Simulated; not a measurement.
# Li2S2O6F2, a composed functional: a self-consistent calculation at fixed positions

Program: an electronic-structure code (development build), plane waves with its own PAW datasets. The cell is strained, with displaced atoms. It was generated, and needn't be a real material.

## Input

Lengths are in Å, energies in eV and positions fractional. Keys for the starting density, mixing and convergence are left out.

```yaml
crystal:
  lattice:
    - [4.314209, 3.849743, -8.9e-05]
    - [4.314067, -3.849584, 0.000475]
    - [-0.000225, 0.000369, -5.032212]
  atoms:
    - { symbol: Li, position: [0.173184, 0.810963, 0.999208] }
    - { symbol: Li, position: [0.815867, 0.190369, 0.013899] }
    - { symbol: S, position: [0.288187, 0.305163, 0.718608] }
    - { symbol: S, position: [0.690408, 0.706102, 0.275218] }
    - { symbol: O, position: [0.525972, 0.20105, 0.754731] }
    - { symbol: O, position: [0.797449, 0.465264, 0.240397] }
    - { symbol: O, position: [0.477965, 0.798103, 0.212575] }
    - { symbol: O, position: [0.201902, 0.532117, 0.761164] }
    - { symbol: F, position: [0.292542, 0.293493, 0.40545] }
    - { symbol: F, position: [0.722906, 0.732134, 0.583439] }
    - { symbol: O, position: [0.107118, 0.13239, 0.847712] }
    - { symbol: O, position: [0.86665, 0.863702, 0.194241] }
kpoints:
  mp_grid: { grid: [3, 3, 4], shift: [0.0, 0.0, 0.0] }
magnetization:
  spin_polarized: false
scf:
  occupations: { method: tetrahedron }
  lower_state_search: "off"
hamiltonian:
  pseudopotentials: { kind: paw }
  xc: { exchange: r2scan, correlation: pbe }
basis:
  ecutwfc: 500
```

## Result

- Free energy: -7252.7140 eV per cell, -604.3928 eV per atom (its zero depends on the PAW datasets)
- Valence electrons: 68
- k-points at the start of the run: 19
- Spin: not polarised

Electrons near each atom are the smooth valence density's integral over a sphere (radii in Å: Li 1.40, S 1.32, O 0.95, F 0.96). The spheres may overlap, only waves up to 11 Å⁻¹ are summed, and the values aren't ionic charges.

| Atom | Electrons |
|---|---|
| Li 1 | 3.12 |
| Li 2 | 3.30 |
| S 3 | 9.73 |
| S 4 | 10.58 |
| O 5 | 5.98 |
| O 6 | 5.97 |
| O 7 | 6.20 |
| O 8 | 6.12 |
| F 9 | 6.85 |
| F 10 | 6.87 |
| O 11 | 5.77 |
| O 12 | 5.99 |

Long-wave Fourier components of the smooth valence density, as its integral over the cell times exp(-iG·r), in electrons:

| h k l | d, Å | Re | Im |
|---|---|---|---|
| 1 0 0 | 5.745 | -2.87 | 0.97 |
| 0 1 0 | 5.745 | -3.43 | 0.25 |
| 0 0 1 | 5.032 | -0.44 | -1.14 |
| 1 1 0 | 4.314 | -15.5 | 1.39 |
| 1 -1 0 | 3.850 | 16.1 | 1.64 |
| 0 1 -1 | 3.786 | -6.86 | -0.22 |
| 1 0 1 | 3.785 | 20.6 | -0.26 |
| 1 0 -1 | 3.785 | -7.44 | -1.47 |
| 0 1 1 | 3.785 | 20.1 | -0.10 |
| 1 1 -1 | 3.275 | 23.6 | -3.57 |
| 1 1 1 | 3.275 | 2.08 | -2.45 |
| 1 -1 1 | 3.058 | -9.74 | -0.19 |
| 1 -1 -1 | 3.057 | -8.56 | 1.77 |
| 2 0 0 | 2.872 | -13.3 | 0.21 |

This state isn't known to be the ground state.
